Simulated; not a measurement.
# Li2Be2B2O6, PBE: a self-consistent calculation at fixed positions

Program: an electronic-structure code (development build), plane waves with its own PAW datasets. The cell is a known structure type with other elements put in, then strained and with its atoms displaced. It was generated, and needn't be a real material.

## Input

Lengths are in Å, energies in eV and positions fractional. Keys for the starting density, mixing and convergence are left out.

```yaml
crystal:
  lattice:
    - [4.56359, 0.002026, 0.035436]
    - [2.241555, 4.093252, 0.074733]
    - [1.837857, 1.565578, 5.355236]
  atoms:
    - { symbol: Li, position: [0.744405, 0.115058, 0.153484] }
    - { symbol: Li, position: [0.267346, 0.854097, 0.8475] }
    - { symbol: Be, position: [0.347199, 0.75214, 0.333144] }
    - { symbol: Be, position: [0.642497, 0.272037, 0.658896] }
    - { symbol: B, position: [0.064566, 0.373204, 0.29961] }
    - { symbol: B, position: [0.957116, 0.584283, 0.746826] }
    - { symbol: O, position: [0.127871, 0.711836, 0.203975] }
    - { symbol: O, position: [0.887146, 0.308028, 0.787418] }
    - { symbol: O, position: [0.347527, 0.099372, 0.247806] }
    - { symbol: O, position: [0.67841, 0.90367, 0.715749] }
    - { symbol: O, position: [0.27989, 0.544947, 0.667347] }
    - { symbol: O, position: [0.746577, 0.445945, 0.347002] }
kpoints:
  mp_grid: { grid: [5, 5, 4], shift: [0.0, 0.5, 0.0] }
magnetization:
  spin_polarized: false
scf:
  occupations: { method: fermi_dirac }
  lower_state_search: "off"
hamiltonian:
  pseudopotentials: { kind: paw }
  xc: pbe
basis:
  ecutwfc: 420
```

## Result

- Free energy: -4324.9529 eV per cell, -360.4127 eV per atom (its zero depends on the PAW datasets)
- Energy extrapolated to zero smearing: -4324.9529 eV per cell
- Valence electrons: 52
- k-points at the start of the run: 51
- Spin: not polarised

Electrons near each atom are the smooth valence density's integral over a sphere (radii in Å: Li 1.40, Be 1.31, B 1.15, O 0.95). The spheres may overlap, only waves up to 11 Å⁻¹ are summed, and the values aren't ionic charges.

| Atom | Electrons |
|---|---|
| Li 1 | 4.10 |
| Li 2 | 3.78 |
| Be 3 | 4.79 |
| Be 4 | 5.08 |
| B 5 | 5.17 |
| B 6 | 5.34 |
| O 7 | 5.87 |
| O 8 | 5.95 |
| O 9 | 6.00 |
| O 10 | 5.93 |
| O 11 | 6.05 |
| O 12 | 6.07 |

Long-wave Fourier components of the smooth valence density, as its integral over the cell times exp(-iG·r), in electrons:

| h k l | d, Å | Re | Im |
|---|---|---|---|
| 0 0 1 | 5.318 | -3.36 | 0.30 |
| 1 0 0 | 3.950 | 2.93 | -0.07 |
| 0 1 0 | 3.911 | -4.05 | -0.16 |
| 1 1 1 | 3.816 | -0.96 | 0.36 |
| 0 1 1 | 3.716 | 3.58 | -1.19 |
| 1 1 0 | 3.608 | 0.60 | 0.10 |
| 1 0 1 | 3.446 | -2.61 | -1.25 |
| 1 0 -1 | 2.954 | 6.81 | -1.77 |
| 0 1 -1 | 2.784 | 6.58 | 1.59 |
| 1 1 2 | 2.761 | 18.3 | -0.05 |
| 0 0 2 | 2.659 | -22.2 | -1.45 |
| 0 1 2 | 2.581 | 4.04 | -2.09 |
| 1 1 -1 | 2.534 | 2.54 | 0.07 |
| 1 0 2 | 2.390 | -6.28 | 2.18 |

This state isn't known to be the ground state.
